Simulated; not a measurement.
# Cd2P2S6, r2SCAN: a self-consistent calculation at fixed positions

Program: an electronic-structure code (development build), plane waves with its own PAW datasets. The cell is strained, with displaced atoms. It was generated, and needn't be a real material.

## Input

Lengths are in Å, energies in eV and positions fractional. Keys for the starting density, mixing and convergence are left out.

```yaml
crystal:
  lattice:
    - [3.050733, 5.382329, 0.017139]
    - [-3.124218, 5.424756, -0.219267]
    - [-2.85296, 1.70058, 6.224015]
  atoms:
    - { symbol: Cd, position: [0.271163, 0.384853, 0.960339] }
    - { symbol: Cd, position: [0.677887, 0.665391, 0.020048] }
    - { symbol: P, position: [0.098233, 0.895504, 0.15594] }
    - { symbol: P, position: [0.96631, 0.146699, 0.84177] }
    - { symbol: S, position: [0.761029, 0.098531, 0.254792] }
    - { symbol: S, position: [0.0851, 0.490024, 0.273891] }
    - { symbol: S, position: [0.425951, 0.771948, 0.277778] }
    - { symbol: S, position: [0.208562, 0.874264, 0.741967] }
    - { symbol: S, position: [0.906022, 0.48496, 0.758139] }
    - { symbol: S, position: [0.672387, 0.138692, 0.750151] }
kpoints:
  mp_grid: { grid: [4, 4, 3], shift: [0.5, 0.0, 0.0] }
magnetization:
  spin_polarized: false
scf:
  occupations: { method: fermi_dirac }
  lower_state_search: "off"
hamiltonian:
  pseudopotentials: { kind: paw }
  xc: r2scan
basis:
  ecutwfc: 500
```

## Result

- Free energy: -23490.8599 eV per cell, -2349.0860 eV per atom (its zero depends on the PAW datasets)
- Energy extrapolated to zero smearing: -23490.8599 eV per cell
- Valence electrons: 86
- k-points at the start of the run: 24
- Spin: not polarised

Electrons near each atom are the smooth valence density's integral over a sphere (radii in Å: Cd 1.40, P 1.39, S 1.32). The spheres may overlap, only waves up to 11 Å⁻¹ are summed, and the values aren't ionic charges.

| Atom | Electrons |
|---|---|
| Cd 1 | 18.72 |
| Cd 2 | 18.72 |
| P 3 | 5.64 |
| P 4 | 6.39 |
| S 5 | 5.36 |
| S 6 | 5.23 |
| S 7 | 5.70 |
| S 8 | 5.53 |
| S 9 | 5.87 |
| S 10 | 5.53 |

Long-wave Fourier components of the smooth valence density, as the integral over the cell of the density times exp(-iG·r), in electrons:

| h k l | d, Å | Re | Im |
|---|---|---|---|
| 0 0 1 | 6.359 | 37.7 | 2.22 |
| 1 1 0 | 5.247 | -10.5 | -1.66 |
| 1 0 0 | 5.194 | -0.67 | -0.44 |
| 0 1 1 | 5.065 | -7.61 | 1.79 |
| 0 1 0 | 4.865 | -15.1 | 3.53 |
| 1 1 1 | 4.627 | -16.3 | -1.07 |
| 1 0 -1 | 4.558 | -8.16 | -4.04 |
| 1 1 -1 | 3.642 | -12.5 | -0.90 |
| 1 0 1 | 3.640 | -3.46 | 1.84 |
| 0 1 2 | 3.426 | -9.07 | -1.43 |
| 0 1 -1 | 3.245 | -23.4 | 3.16 |
| 0 0 2 | 3.179 | 7.55 | 5.18 |
| 1 2 1 | 3.124 | 26.2 | -4.53 |
| 2 1 0 | 3.093 | 19.1 | 3.08 |

This state isn't known to be the ground state.
